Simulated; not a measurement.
# Cl10Ga2, a composed functional: a self-consistent calculation at fixed positions

Program: an electronic-structure code (development build), plane waves with its own PAW datasets. The cell is a known structure type with other elements put in, at an estimated volume. It was generated, and needn't be a real material.

## Input

Lengths are in Å, energies in eV and positions fractional. Keys for the starting density, mixing and convergence are left out.

```yaml
crystal:
  lattice:
    - [3.92307, 5.586806, 0.0]
    - [3.92307, -5.586806, 0.0]
    - [2.185549, 0.0, -7.934584]
  atoms:
    - { symbol: Cl, position: [0.2885, 0.7115, 0.75] }
    - { symbol: Cl, position: [0.7115, 0.2885, 0.25] }
    - { symbol: Cl, position: [0.3818, 0.2544, 0.6635] }
    - { symbol: Cl, position: [0.7456, 0.6182, 0.8365] }
    - { symbol: Cl, position: [0.6182, 0.7456, 0.3365] }
    - { symbol: Cl, position: [0.2544, 0.3818, 0.1635] }
    - { symbol: Cl, position: [0.1234, 0.8654, 0.4376] }
    - { symbol: Cl, position: [0.1346, 0.8766, 0.0624] }
    - { symbol: Cl, position: [0.8766, 0.1346, 0.5624] }
    - { symbol: Cl, position: [0.8654, 0.1234, 0.9376] }
    - { symbol: Ga, position: [0.0717, 0.9283, 0.75] }
    - { symbol: Ga, position: [0.9283, 0.0717, 0.25] }
kpoints:
  mp_grid: { grid: [3, 3, 3], shift: [0.5, 0.5, 0.5] }
magnetization:
  spin_polarized: false
scf:
  occupations: { method: cold, width: 0.1037 }
  lower_state_search: "off"
hamiltonian:
  pseudopotentials: { kind: paw }
  xc: { exchange: { rpbe: 0.74, pbe: 0.26 }, correlation: vwn5 }
basis:
  ecutwfc: 420
```

## Result

- Free energy: -18653.9976 eV per cell, -1554.4998 eV per atom (its zero depends on the PAW datasets)
- Energy extrapolated to zero smearing: -18653.9998 eV per cell
- Valence electrons: 96
- k-points at the start of the run: 10
- Spin: not polarised

Electrons near each atom are the smooth valence density's integral over a sphere (radii in Å: Cl 1.28, Ga 1.40). The spheres may overlap, only waves up to 11 Å⁻¹ are summed, and the values aren't ionic charges.

| Atom | Electrons |
|---|---|
| Cl 1 | 6.03 |
| Cl 2 | 6.03 |
| Cl 3 | 6.07 |
| Cl 4 | 6.07 |
| Cl 5 | 6.07 |
| Cl 6 | 6.07 |
| Cl 7 | 6.06 |
| Cl 8 | 6.06 |
| Cl 9 | 6.06 |
| Cl 10 | 6.06 |
| Ga 11 | 11.69 |
| Ga 12 | 11.69 |

Long-wave Fourier components of the smooth valence density, as its integral over the cell times exp(-iG·r), in electrons:

| h k l | d, Å | Re | Im |
|---|---|---|---|
| 1 0 0 | 6.264 | 25.1 | 0.00 |
| 0 1 0 | 6.264 | 25.1 | 0.00 |
| 1 -1 0 | 5.587 | 18.5 | 0.00 |
| 0 1 1 | 5.545 | -15.0 | 0.00 |
| 1 0 1 | 5.545 | 15.0 | 0.00 |
| 1 -1 1 | 4.568 | 16.7 | 0.00 |
| 1 -1 -1 | 4.568 | -16.7 | 0.00 |
| 0 1 -1 | 4.462 | 7.32 | 0.00 |
| 1 0 -1 | 4.462 | -7.32 | 0.00 |
| 0 0 2 | 3.967 | -24.9 | 0.00 |
| 1 1 0 | 3.782 | 34.3 | 0.00 |
| 0 1 2 | 3.744 | -17.3 | 0.00 |
| 1 0 2 | 3.744 | -17.3 | 0.00 |
| 2 -1 0 | 3.341 | -5.07 | 0.00 |

This state isn't known to be the ground state.
